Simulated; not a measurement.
# Ge4Ca2Be4, r2SCAN: a self-consistent calculation at fixed positions

Program: an electronic-structure code (development build), plane waves with its own PAW datasets. The cell is strained, with displaced atoms. It was generated, and needn't be a real material.

## Input

Lengths are in Å, energies in eV and positions fractional. Keys for the starting density, mixing and convergence are left out.

```yaml
crystal:
  lattice:
    - [3.854089, -0.011751, 0.035028]
    - [-0.011751, 3.911649, -0.04819]
    - [0.086437, -0.118916, 10.159762]
  atoms:
    - { symbol: Ge, position: [0.263441, 0.256505, 0.371691] }
    - { symbol: Ge, position: [0.743926, 0.762782, 0.635065] }
    - { symbol: Ca, position: [0.249583, 0.257374, 0.747333] }
    - { symbol: Ca, position: [0.750395, 0.741455, 0.251339] }
    - { symbol: Be, position: [0.257752, 0.239831, 0.109719] }
    - { symbol: Be, position: [0.752481, 0.751715, 0.886442] }
    - { symbol: Ge, position: [0.756272, 0.231529, 7.0e-06] }
    - { symbol: Ge, position: [0.240256, 0.758176, 0.002941] }
    - { symbol: Be, position: [0.749167, 0.254369, 0.501644] }
    - { symbol: Be, position: [0.24914, 0.75771, 0.498961] }
kpoints:
  mp_grid: { grid: [5, 5, 2], shift: [0.0, 0.5, 0.5] }
magnetization:
  spin_polarized: false
scf:
  occupations: { method: fermi_dirac }
  lower_state_search: "off"
hamiltonian:
  pseudopotentials: { kind: paw }
  xc: r2scan
basis:
  ecutwfc: 500
```

## Result

- Free energy: -21230.4743 eV per cell, -2123.0474 eV per atom (its zero depends on the PAW datasets)
- Energy extrapolated to zero smearing: -21230.4474 eV per cell
- Valence electrons: 84
- k-points at the start of the run: 25
- Spin: not polarised

Electrons near each atom are the smooth valence density's integral over a sphere (radii in Å: Ge 1.40, Ca 1.40, Be 1.31). The spheres may overlap, only waves up to 11 Å⁻¹ are summed, and the values aren't ionic charges.

| Atom | Electrons |
|---|---|
| Ge 1 | 13.26 |
| Ge 2 | 13.25 |
| Ca 3 | 8.53 |
| Ca 4 | 8.53 |
| Be 5 | 2.27 |
| Be 6 | 2.21 |
| Ge 7 | 13.39 |
| Ge 8 | 13.39 |
| Be 9 | 1.93 |
| Be 10 | 1.93 |

Long-wave Fourier components of the smooth valence density, as its integral over the cell times exp(-iG·r), in electrons:

| h k l | d, Å | Re | Im |
|---|---|---|---|
| 0 0 1 | 10.156 | 7.57 | 0.18 |
| 0 0 2 | 5.078 | 9.50 | -0.49 |
| 0 1 0 | 3.911 | 1.71 | 0.02 |
| 1 0 0 | 3.854 | -0.26 | 0.03 |
| 0 1 -1 | 3.679 | 5.46 | -0.53 |
| 1 0 1 | 3.624 | -2.35 | 0.75 |
| 0 1 1 | 3.621 | -2.30 | 1.43 |
| 1 0 -1 | 3.582 | 6.23 | -0.01 |
| 0 0 3 | 3.385 | 35.3 | -1.65 |
| 0 1 -2 | 3.135 | -16.4 | 0.43 |
| 1 0 2 | 3.096 | 18.8 | -1.30 |
| 0 1 2 | 3.063 | 20.5 | -2.06 |
| 1 0 -2 | 3.044 | -16.6 | -0.41 |
| 1 -1 0 | 2.753 | 10.3 | 0.94 |

This state isn't known to be the ground state.
